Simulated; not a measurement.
# CrCaF6, PBE +U: a self-consistent calculation at fixed positions

Program: an electronic-structure code (development build), plane waves with its own PAW datasets. The cell is strained, with displaced atoms. It was generated, and needn't be a real material.

## Input

Lengths are in Å, energies in eV and positions fractional. Keys for the starting density, mixing and convergence are left out.

```yaml
crystal:
  lattice:
    - [2.718322, 4.669112, 0.050311]
    - [-2.830082, 4.733636, 0.08259]
    - [0.008715, -3.06641, 4.882412]
  atoms:
    - { symbol: Cr, position: [0.999023, 0.990461, 0.983461], spin: 3.0 }
    - { symbol: Ca, position: [0.490428, 0.480322, 0.478583] }
    - { symbol: F, position: [0.229482, 0.620888, 0.784851] }
    - { symbol: F, position: [0.905275, 0.240154, 0.77188] }
    - { symbol: F, position: [0.615051, 0.913089, 0.746514] }
    - { symbol: F, position: [0.791364, 0.379729, 0.232044] }
    - { symbol: F, position: [0.054328, 0.80315, 0.220928] }
    - { symbol: F, position: [0.368231, 0.066877, 0.215618] }
kpoints:
  mp_grid: { grid: [4, 4, 4], shift: [0.0, 0.0, 0.0] }
magnetization:
  spin_polarized: true
scf:
  occupations: { method: gaussian, width: 0.0705 }
  lower_state_search: "off"
hamiltonian:
  pseudopotentials: { kind: paw }
  xc: pbe
  hubbard:
    projectors: all-electron-ortho-atomic
    sites: [{ species: Cr, l: d, u_eff: 5.14 }]
basis:
  ecutwfc: 420
```

## Result

- Free energy: -10047.5136 eV per cell, -1255.9392 eV per atom (its zero depends on the PAW datasets)
- Energy extrapolated to zero smearing: -10047.5136 eV per cell
- Valence electrons: 66
- k-points at the start of the run: 36
- Spin: collinear
- Total spin moment of the cell: about 2.0 μB

Electrons near each atom are the smooth valence density's integral over a sphere (radii in Å: Cr 1.40, Ca 1.40, F 0.96). The spheres may overlap, only waves up to 11 Å⁻¹ are summed, and the values aren't ionic charges. The spin moments are the program's own, from other spheres that don't overlap.

| Atom | Electrons | Spin moment, μB |
|---|---|---|
| Cr 1 | 13.51 | 1.98 |
| Ca 2 | 8.35 | 0.00 |
| F 3 | 6.66 | -0.06 |
| F 4 | 6.66 | -0.07 |
| F 5 | 6.64 | -0.08 |
| F 6 | 6.65 | -0.07 |
| F 7 | 6.66 | -0.07 |
| F 8 | 6.67 | -0.06 |

Eigenvalues of the Hubbard occupation matrices (spin up; spin down):

- Cr 1 3d: 0.37 0.38 0.40 0.97 0.97; 0.09 0.09 0.12 0.23 0.25

Long-wave Fourier components of the smooth valence density, as its integral over the cell times exp(-iG·r), in electrons:

| h k l | d, Å | Re | Im |
|---|---|---|---|
| 0 0 1 | 4.925 | 9.31 | 0.25 |
| 0 1 0 | 4.620 | 8.31 | 0.12 |
| 1 0 0 | 4.510 | 8.39 | 0.48 |
| 1 1 -1 | 4.443 | 9.36 | -0.65 |
| 1 1 0 | 4.016 | 19.5 | -0.02 |
| 0 1 -1 | 3.997 | 19.4 | 1.27 |
| 1 0 -1 | 3.975 | 20.4 | -1.13 |
| 0 1 1 | 2.968 | 12.3 | 1.42 |
| 1 0 1 | 2.917 | 13.5 | -1.13 |
| 1 1 -2 | 2.866 | 13.3 | -2.60 |
| 1 -1 0 | 2.773 | -0.60 | -0.96 |
| 1 2 -1 | 2.755 | -2.24 | 2.49 |
| 2 1 -1 | 2.701 | 0.20 | -0.20 |
| 1 1 1 | 2.533 | 1.02 | -0.02 |

This state isn't known to be the ground state.
